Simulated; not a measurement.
# Si2Mg4O8, r2SCAN: a self-consistent calculation at fixed positions

Program: an electronic-structure code (development build), plane waves with its own PAW datasets. The cell is a slab in vacuum. It was generated, and needn't be a real material.

## Input

Lengths are in Å, energies in eV and positions fractional. Keys for the starting density, mixing and convergence are left out.

```yaml
crystal:
  lattice:
    - [4.825097, 0.0, 0.0]
    - [-0.0648, 5.712511, 0.0]
    - [0.0, 0.0, 21.35991437]
  atoms:
    - { symbol: Si, position: [0.097256, 0.857904, 0.60179575] }
    - { symbol: Si, position: [0.872312, 0.374034, 0.51894725] }
    - { symbol: Mg, position: [0.017363, 0.858571, 0.45234437] }
    - { symbol: Mg, position: [0.456638, 0.363679, 0.44137986] }
    - { symbol: Mg, position: [0.486536, 0.104417, 0.57136655] }
    - { symbol: Mg, position: [0.529194, 0.629132, 0.56157102] }
    - { symbol: O, position: [0.763838, 0.346082, 0.59299367] }
    - { symbol: O, position: [0.209888, 0.873364, 0.53339763] }
    - { symbol: O, position: [0.799784, 0.888665, 0.60205833] }
    - { symbol: O, position: [0.23754, 0.364373, 0.5234013] }
    - { symbol: O, position: [0.791825, 0.151848, 0.48982464] }
    - { symbol: O, position: [0.228898, 0.153145, 0.39794167] }
    - { symbol: O, position: [0.224299, 0.595424, 0.40258528] }
    - { symbol: O, position: [0.771695, 0.574232, 0.48832428] }
kpoints:
  mp_grid: { grid: [4, 3, 1], shift: [0.0, 0.5, 0.0] }
magnetization:
  spin_polarized: false
scf:
  occupations: { method: fermi_dirac, width: 0.0123 }
  lower_state_search: "off"
hamiltonian:
  pseudopotentials: { kind: paw }
  xc: r2scan
efield:
  axis: 3
  dipole_correction: true
basis:
  ecutwfc: 500
```

## Result

- Free energy: -13536.1948 eV per cell, -966.8711 eV per atom (its zero depends on the PAW datasets)
- Energy extrapolated to zero smearing: -13536.1886 eV per cell
- Valence electrons: 96
- k-points at the start of the run: 7
- Spin: not polarised

Electrons near each atom are the smooth valence density's integral over a sphere (radii in Å: Si 1.40, Mg 1.40, O 0.95). The spheres may overlap, only waves up to 11 Å⁻¹ are summed, and the values aren't ionic charges.

| Atom | Electrons |
|---|---|
| Si 1 | 6.46 |
| Si 2 | 8.93 |
| Mg 3 | 9.25 |
| Mg 4 | 9.85 |
| Mg 5 | 9.64 |
| Mg 6 | 9.56 |
| O 7 | 5.86 |
| O 8 | 5.96 |
| O 9 | 6.00 |
| O 10 | 5.83 |
| O 11 | 6.02 |
| O 12 | 5.41 |
| O 13 | 5.44 |
| O 14 | 6.12 |

Long-wave Fourier components of the smooth valence density, as its integral over the cell times exp(-iG·r), in electrons:

| h k l | d, Å | Re | Im |
|---|---|---|---|
| 0 0 1 | 21.360 | -86.7 | 5.43 |
| 0 0 2 | 10.680 | 62.5 | -8.98 |
| 0 0 3 | 7.120 | -31.7 | 9.69 |
| 0 1 0 | 5.713 | -1.42 | -3.52 |
| 0 1 1 | 5.519 | -0.36 | 7.27 |
| 0 1 -1 | 5.519 | 4.30 | -0.57 |
| 0 0 4 | 5.340 | 4.09 | -7.80 |
| 0 1 2 | 5.037 | 0.25 | -9.00 |
| 0 1 -2 | 5.037 | -6.74 | 3.42 |
| 1 0 0 | 4.825 | -5.09 | -2.29 |
| 1 0 1 | 4.706 | -6.04 | -2.85 |
| 1 0 -1 | 4.706 | 15.4 | 6.04 |
| 0 1 3 | 4.456 | 1.32 | 7.87 |
| 0 1 -3 | 4.456 | 7.45 | -4.23 |

This state isn't known to be the ground state.
